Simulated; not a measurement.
# Sb4V2O10, a composed functional: a self-consistent calculation at fixed positions

Program: an electronic-structure code (development build), plane waves with its own PAW datasets. The cell is strained, with displaced atoms. It was generated, and needn't be a real material.

## Input

Lengths are in Å, energies in eV and positions fractional. Keys for the starting density, mixing and convergence are left out.

```yaml
crystal:
  lattice:
    - [8.82295649, 2.35947551, 0.08648195]
    - [8.83551933, -2.406632, 0.08141643]
    - [0.43350246, -0.00708417, -5.33699172]
  atoms:
    - { symbol: Sb, position: [0.87831706, 0.44771581, 0.85170519] }
    - { symbol: Sb, position: [0.55680086, 0.12379819, 0.64572741] }
    - { symbol: Sb, position: [0.11992491, 0.55953011, 0.14340749] }
    - { symbol: Sb, position: [0.43999952, 0.88196042, 0.34570477] }
    - { symbol: V, position: [0.36632111, 0.6340535, 0.74867702] }
    - { symbol: V, position: [0.626336, 0.37453131, 0.25143015] }
    - { symbol: O, position: [0.04242024, 0.95885725, 0.74257177] }
    - { symbol: O, position: [0.96086195, 0.0399413, 0.25304046] }
    - { symbol: O, position: [0.55895839, 0.58137744, 0.97984779] }
    - { symbol: O, position: [0.41782541, 0.43729013, 0.51948654] }
    - { symbol: O, position: [0.43025823, 0.4287142, 0.02450106] }
    - { symbol: O, position: [0.57990751, 0.56622016, 0.48376779] }
    - { symbol: O, position: [0.62227232, 0.78786915, 0.6484997] }
    - { symbol: O, position: [0.19586181, 0.388287, 0.84967828] }
    - { symbol: O, position: [0.37961981, 0.20609191, 0.34794641] }
    - { symbol: O, position: [0.79137135, 0.61787613, 0.14967903] }
kpoints:
  mp_grid: { grid: [4, 4, 4], shift: [0.0, 0.5, 0.0] }
magnetization:
  spin_polarized: false
scf:
  occupations: { method: cold, width: 0.031 }
  lower_state_search: "off"
hamiltonian:
  pseudopotentials: { kind: paw }
  xc: { exchange: { slater: 0.41, b88: 0.59 }, correlation: pbe }
basis:
  ecutwfc: 420
```

## Result

- Free energy: -37017.0461 eV per cell, -2313.5654 eV per atom (its zero depends on the PAW datasets)
- Energy extrapolated to zero smearing: -37017.0464 eV per cell
- Valence electrons: 146
- k-points at the start of the run: 32
- Spin: not polarised

Electrons near each atom are the smooth valence density's integral over a sphere (radii in Å: Sb 1.40, V 1.40, O 0.95). The spheres may overlap, only waves up to 11 Å⁻¹ are summed, and the values aren't ionic charges.

| Atom | Electrons |
|---|---|
| Sb 1 | 13.59 |
| Sb 2 | 13.46 |
| Sb 3 | 13.53 |
| Sb 4 | 13.50 |
| V 5 | 14.33 |
| V 6 | 14.11 |
| O 7 | 5.76 |
| O 8 | 5.69 |
| O 9 | 5.77 |
| O 10 | 5.79 |
| O 11 | 5.80 |
| O 12 | 5.77 |
| O 13 | 5.79 |
| O 14 | 5.76 |
| O 15 | 5.76 |
| O 16 | 5.81 |

Long-wave Fourier components of the smooth valence density, as the integral over the cell of the density times exp(-iG·r), in electrons:

| h k l | d, Å | Re | Im |
|---|---|---|---|
| 1 1 0 | 8.807 | 6.47 | -0.24 |
| 0 0 1 | 5.341 | -0.06 | -0.27 |
| 1 1 1 | 4.719 | -0.95 | -0.21 |
| 0 1 0 | 4.607 | -33.1 | 1.22 |
| 1 0 0 | 4.595 | -32.0 | -0.77 |
| 1 1 -1 | 4.429 | -0.50 | 0.00 |
| 2 2 0 | 4.404 | 7.91 | 0.72 |
| 1 2 0 | 3.710 | 13.1 | 0.33 |
| 2 1 0 | 3.691 | 11.9 | -0.37 |
| 0 1 1 | 3.525 | -27.2 | 0.29 |
| 2 2 1 | 3.523 | 0.32 | 0.62 |
| 1 0 1 | 3.512 | 26.0 | 0.60 |
| 1 0 -1 | 3.455 | 22.9 | -1.32 |
| 0 1 -1 | 3.453 | -22.7 | 1.49 |

This state isn't known to be the ground state.
